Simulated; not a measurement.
# Tl4Hf2S6, r2SCAN: a self-consistent calculation at fixed positions

Program: an electronic-structure code (development build), plane waves with its own PAW datasets. The cell is a known structure type with other elements put in, at an estimated volume. It was generated, and needn't be a real material.

## Input

Lengths are in Å, energies in eV and positions fractional. Keys for the starting density, mixing and convergence are left out.

```yaml
crystal:
  lattice:
    - [7.837028, 0.0, 0.0]
    - [0.0, 3.730142, 0.0]
    - [-1.321052, 0.0, 10.123139]
  atoms:
    - { symbol: Tl, position: [0.06445, 0.25, 0.65805] }
    - { symbol: Tl, position: [0.93555, 0.75, 0.34195] }
    - { symbol: Tl, position: [0.74973, 0.25, 0.00293] }
    - { symbol: Tl, position: [0.25027, 0.75, 0.99707] }
    - { symbol: Hf, position: [0.4096, 0.25, 0.33423] }
    - { symbol: Hf, position: [0.5904, 0.75, 0.66577] }
    - { symbol: S, position: [0.13036, 0.25, 0.19044] }
    - { symbol: S, position: [0.86964, 0.75, 0.80956] }
    - { symbol: S, position: [0.45271, 0.25, 0.78917] }
    - { symbol: S, position: [0.54729, 0.75, 0.21083] }
    - { symbol: S, position: [0.69076, 0.25, 0.51355] }
    - { symbol: S, position: [0.30924, 0.75, 0.48645] }
kpoints:
  mp_grid: { grid: [3, 5, 2], shift: [0.0, 0.0, 0.5] }
magnetization:
  spin_polarized: false
scf:
  occupations: { method: fermi_dirac }
  lower_state_search: "off"
hamiltonian:
  pseudopotentials: { kind: paw }
  xc: r2scan
basis:
  ecutwfc: 500
```

## Result

- Free energy: -82749.3316 eV per cell, -6895.7776 eV per atom (its zero depends on the PAW datasets)
- Energy extrapolated to zero smearing: -82749.3312 eV per cell
- Valence electrons: 140
- k-points at the start of the run: 9
- Spin: not polarised

Electrons near each atom are the smooth valence density's integral over a sphere (radii in Å: Tl 1.40, Hf 1.40, S 1.32). The spheres may overlap, only waves up to 11 Å⁻¹ are summed, and the values aren't ionic charges.

| Atom | Electrons |
|---|---|
| Tl 1 | 11.19 |
| Tl 2 | 11.19 |
| Tl 3 | 11.19 |
| Tl 4 | 11.19 |
| Hf 5 | 23.85 |
| Hf 6 | 23.85 |
| S 7 | 5.37 |
| S 8 | 5.37 |
| S 9 | 5.40 |
| S 10 | 5.40 |
| S 11 | 5.45 |
| S 12 | 5.45 |

Long-wave Fourier components of the smooth valence density, as its integral over the cell times exp(-iG·r), in electrons:

| h k l | d, Å | Re | Im |
|---|---|---|---|
| 0 0 1 | 10.123 | -18.4 | 0.00 |
| 1 0 0 | 7.771 | -26.1 | 0.00 |
| 1 0 -1 | 6.590 | 31.5 | 0.00 |
| 1 0 1 | 5.812 | -6.06 | 0.00 |
| 0 0 2 | 5.062 | -15.3 | 0.00 |
| 1 0 -2 | 4.517 | -1.68 | 0.00 |
| 1 0 2 | 4.011 | 21.6 | 0.00 |
| 2 0 0 | 3.886 | 11.5 | 0.00 |
| 2 0 -1 | 3.796 | -55.9 | 0.00 |
| 0 1 1 | 3.500 | -18.7 | 0.00 |
| 0 1 -1 | 3.500 | 18.7 | 0.00 |
| 2 0 1 | 3.480 | 5.79 | 0.00 |
| 0 0 3 | 3.374 | 51.7 | 0.00 |
| 1 1 0 | 3.363 | -11.1 | 0.00 |

This state isn't known to be the ground state.
